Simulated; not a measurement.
# LiBa2CoO6, r2SCAN: a self-consistent calculation at fixed positions

Program: an electronic-structure code (development build), plane waves with its own PAW datasets. The cell is a known structure type with other elements put in, then strained and with its atoms displaced. It was generated, and needn't be a real material.

## Input

Lengths are in Å, energies in eV and positions fractional. Keys for the starting density, mixing and convergence are left out.

```yaml
crystal:
  lattice:
    - [0.002873, 4.037946, 4.016264]
    - [4.028194, -0.002793, 4.02193]
    - [4.018938, 4.034355, 0.006464]
  atoms:
    - { symbol: Li, position: [0.511269, 0.497853, 0.500243] }
    - { symbol: Ba, position: [0.245592, 0.249392, 0.246949] }
    - { symbol: Ba, position: [0.753382, 0.752798, 0.741781] }
    - { symbol: Co, position: [0.999242, 0.000147, 0.999911] }
    - { symbol: O, position: [0.766652, 0.230732, 0.23495] }
    - { symbol: O, position: [0.229798, 0.765472, 0.23734] }
    - { symbol: O, position: [0.243134, 0.766491, 0.756698] }
    - { symbol: O, position: [0.770754, 0.231692, 0.767702] }
    - { symbol: O, position: [0.233759, 0.242927, 0.765055] }
    - { symbol: O, position: [0.769536, 0.773811, 0.229443] }
kpoints:
  mp_grid: { grid: [4, 4, 4], shift: [0.0, 0.5, 0.5] }
magnetization:
  spin_polarized: false
scf:
  occupations: { method: fermi_dirac, width: 0.0421 }
  lower_state_search: "off"
hamiltonian:
  pseudopotentials: { kind: paw }
  xc: r2scan
basis:
  ecutwfc: 500
```

## Result

- Free energy: -20678.3353 eV per cell, -2067.8335 eV per atom (its zero depends on the PAW datasets)
- Energy extrapolated to zero smearing: -20678.2678 eV per cell
- Valence electrons: 76
- k-points at the start of the run: 32
- Spin: not polarised

Electrons near each atom are the smooth valence density's integral over a sphere (radii in Å: Li 1.40, Ba 1.40, Co 1.39, O 0.95). The spheres may overlap, only waves up to 11 Å⁻¹ are summed, and the values aren't ionic charges.

| Atom | Electrons |
|---|---|
| Li 1 | 3.08 |
| Ba 2 | 7.35 |
| Ba 3 | 7.35 |
| Co 4 | 18.04 |
| O 5 | 5.56 |
| O 6 | 5.55 |
| O 7 | 5.55 |
| O 8 | 5.57 |
| O 9 | 5.55 |
| O 10 | 5.58 |

Long-wave Fourier components of the smooth valence density, as its integral over the cell times exp(-iG·r), in electrons:

| h k l | d, Å | Re | Im |
|---|---|---|---|
| 0 1 0 | 4.655 | 15.7 | -0.08 |
| 1 1 1 | 4.650 | 15.4 | 0.13 |
| 1 0 0 | 4.646 | 15.9 | 0.18 |
| 0 0 1 | 4.640 | 15.0 | 0.04 |
| 1 0 1 | 4.037 | 16.0 | -0.29 |
| 0 1 1 | 4.022 | 15.9 | -1.07 |
| 1 1 0 | 4.016 | 16.0 | 0.45 |
| 1 -1 0 | 2.852 | 11.7 | 0.78 |
| 2 1 1 | 2.848 | 11.8 | 0.43 |
| 1 1 2 | 2.847 | 11.6 | 0.06 |
| 0 1 -1 | 2.847 | 11.7 | -0.02 |
| 1 2 1 | 2.846 | 11.7 | 0.84 |
| 1 0 -1 | 2.838 | 11.6 | 0.58 |
| 1 -1 1 | 2.434 | 8.44 | 0.30 |

This state isn't known to be the ground state.
